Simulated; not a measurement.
# I2Sb2Se4Mn2, PBE: a self-consistent calculation at fixed positions

Program: an electronic-structure code (development build), plane waves with its own PAW datasets. The cell is strained, with displaced atoms. It was generated, and needn't be a real material.

## Input

Lengths are in Å, energies in eV and positions fractional. Keys for the starting density, mixing and convergence are left out.

```yaml
crystal:
  lattice:
    - [0.008708, 4.02312, -0.030349]
    - [6.720827, -1.99719, -0.017169]
    - [0.275244, 0.076452, -10.269548]
  atoms:
    - { symbol: I, position: [0.36631, 0.724258, 0.919574] }
    - { symbol: I, position: [0.636412, 0.277799, 0.078685] }
    - { symbol: Sb, position: [0.308924, 0.582979, 0.312492] }
    - { symbol: Sb, position: [0.720521, 0.410989, 0.685002] }
    - { symbol: Se, position: [0.095093, 0.149416, 0.741952] }
    - { symbol: Se, position: [0.910704, 0.840624, 0.249798] }
    - { symbol: Se, position: [0.364939, 0.730803, 0.550576] }
    - { symbol: Se, position: [0.647492, 0.275116, 0.448053] }
    - { symbol: Mn, position: [0.983562, 0.991725, 0.500337] }
    - { symbol: Mn, position: [0.995329, 0.002113, 0.005594] }
kpoints:
  mp_grid: { grid: [5, 3, 2], shift: [0.5, 0.0, 0.0] }
magnetization:
  spin_polarized: false
scf:
  occupations: { method: fermi_dirac }
  lower_state_search: "off"
hamiltonian:
  pseudopotentials: { kind: paw }
  xc: pbe
basis:
  ecutwfc: 420
```

## Result

- Free energy: -57667.6315 eV per cell, -5766.7632 eV per atom (its zero depends on the PAW datasets)
- Energy extrapolated to zero smearing: -57667.3587 eV per cell
- Valence electrons: 158
- k-points at the start of the run: 16
- Spin: not polarised

Electrons near each atom are the smooth valence density's integral over a sphere (radii in Å: I 1.40, Sb 1.40, Se 1.40, Mn 1.40). The spheres may overlap, only waves up to 11 Å⁻¹ are summed, and the values aren't ionic charges.

| Atom | Electrons |
|---|---|
| I 1 | 15.05 |
| I 2 | 15.05 |
| Sb 3 | 12.94 |
| Sb 4 | 12.94 |
| Se 5 | 14.93 |
| Se 6 | 14.96 |
| Se 7 | 14.94 |
| Se 8 | 14.94 |
| Mn 9 | 13.99 |
| Mn 10 | 14.00 |

Long-wave Fourier components of the smooth valence density, as its integral over the cell times exp(-iG·r), in electrons:

| h k l | d, Å | Re | Im |
|---|---|---|---|
| 0 0 1 | 10.267 | -12.6 | -0.56 |
| 0 1 0 | 6.722 | 12.4 | 0.74 |
| 0 1 1 | 5.707 | 20.0 | 0.64 |
| 0 1 -1 | 5.544 | -5.14 | -0.98 |
| 0 0 2 | 5.134 | 18.9 | -2.30 |
| 0 1 2 | 4.143 | 2.83 | -1.79 |
| 0 1 -2 | 4.019 | 31.8 | 1.88 |
| 1 0 0 | 3.858 | 6.87 | 2.48 |
| 1 -1 0 | 3.850 | 8.91 | 0.96 |
| 1 0 1 | 3.640 | 12.3 | -0.52 |
| 1 -1 1 | 3.611 | -1.48 | -2.53 |
| 1 -1 -1 | 3.599 | 9.78 | 1.01 |
| 1 0 -1 | 3.584 | -7.13 | -1.91 |
| 0 0 3 | 3.422 | 8.00 | -0.68 |

This state isn't known to be the ground state.
